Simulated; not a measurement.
# Mg2O6, a composed functional: a self-consistent calculation at fixed positions

Program: an electronic-structure code (development build), plane waves with its own PAW datasets. The system is an isolated atom, molecule or cluster in a periodic box.

## Input

Lengths are in Å, energies in eV and positions fractional. Keys for the starting density, mixing and convergence are left out.

```yaml
crystal:
  lattice:
    - [11.729269, 0.0, 0.0]
    - [0.0, 12.047825, 0.0]
    - [0.0, 0.0, 11.462085]
  atoms:
    - { symbol: Mg, position: [0.488166123, 0.464259083, 0.497652493] }
    - { symbol: O, position: [0.502401785, 0.576237797, 0.635026115] }
    - { symbol: Mg, position: [0.643339941, 0.652770372, 0.547360884] }
    - { symbol: O, position: [0.471810973, 0.347229628, 0.364973885] }
    - { symbol: O, position: [0.604220023, 0.358211399, 0.591078338] }
    - { symbol: O, position: [0.371675102, 0.569305605, 0.416552524] }
    - { symbol: O, position: [0.61931458, 0.548057225, 0.412685537] }
    - { symbol: O, position: [0.356660059, 0.389792263, 0.595630363] }
kpoints:
  mp_grid: { grid: [1, 1, 1], shift: [0.0, 0.0, 0.0] }
magnetization:
  spin_polarized: false
scf:
  occupations: { method: fermi_dirac, width: 0.0566 }
  lower_state_search: "off"
hamiltonian:
  pseudopotentials: { kind: paw }
  xc: { exchange: { rpbe: 0.8, rpw86: 0.2 }, correlation: lyp }
basis:
  ecutwfc: 420
```

## Result

- Free energy: -7260.8645 eV per cell, -907.6081 eV per atom (its zero depends on the PAW datasets)
- Energy extrapolated to zero smearing: -7260.6730 eV per cell
- Valence electrons: 56
- k-points at the start of the run: 1
- Spin: not polarised

Electrons near each atom are the smooth valence density's integral over a sphere (radii in Å: Mg 1.40, O 0.95). The spheres may overlap, only waves up to 11 Å⁻¹ are summed, and the values aren't ionic charges.

| Atom | Electrons |
|---|---|
| Mg 1 | 9.54 |
| O 2 | 5.33 |
| Mg 3 | 8.83 |
| O 4 | 5.16 |
| O 5 | 5.16 |
| O 6 | 5.17 |
| O 7 | 5.38 |
| O 8 | 5.14 |

Long-wave Fourier components of the smooth valence density, as its integral over the cell times exp(-iG·r), in electrons:

| h k l | d, Å | Re | Im |
|---|---|---|---|
| 0 1 0 | 12.048 | -43.0 | -1.05 |
| 1 0 0 | 11.729 | -44.1 | 4.09 |
| 0 0 1 | 11.462 | -46.2 | 2.94 |
| 1 1 0 | 8.404 | 28.2 | 0.76 |
| 1 -1 0 | 8.404 | 40.3 | -4.01 |
| 0 1 1 | 8.304 | 34.7 | -1.86 |
| 0 1 -1 | 8.304 | 36.7 | 1.51 |
| 1 0 1 | 8.198 | 34.0 | -6.14 |
| 1 0 -1 | 8.198 | 38.2 | -2.34 |
| 1 1 1 | 6.778 | -20.1 | 0.57 |
| 1 1 -1 | 6.778 | -25.7 | 0.38 |
| 1 -1 1 | 6.778 | -35.1 | 5.87 |
| 1 -1 -1 | 6.778 | -32.4 | 0.35 |
| 0 2 0 | 6.024 | 14.6 | -0.37 |

This state isn't known to be the ground state.
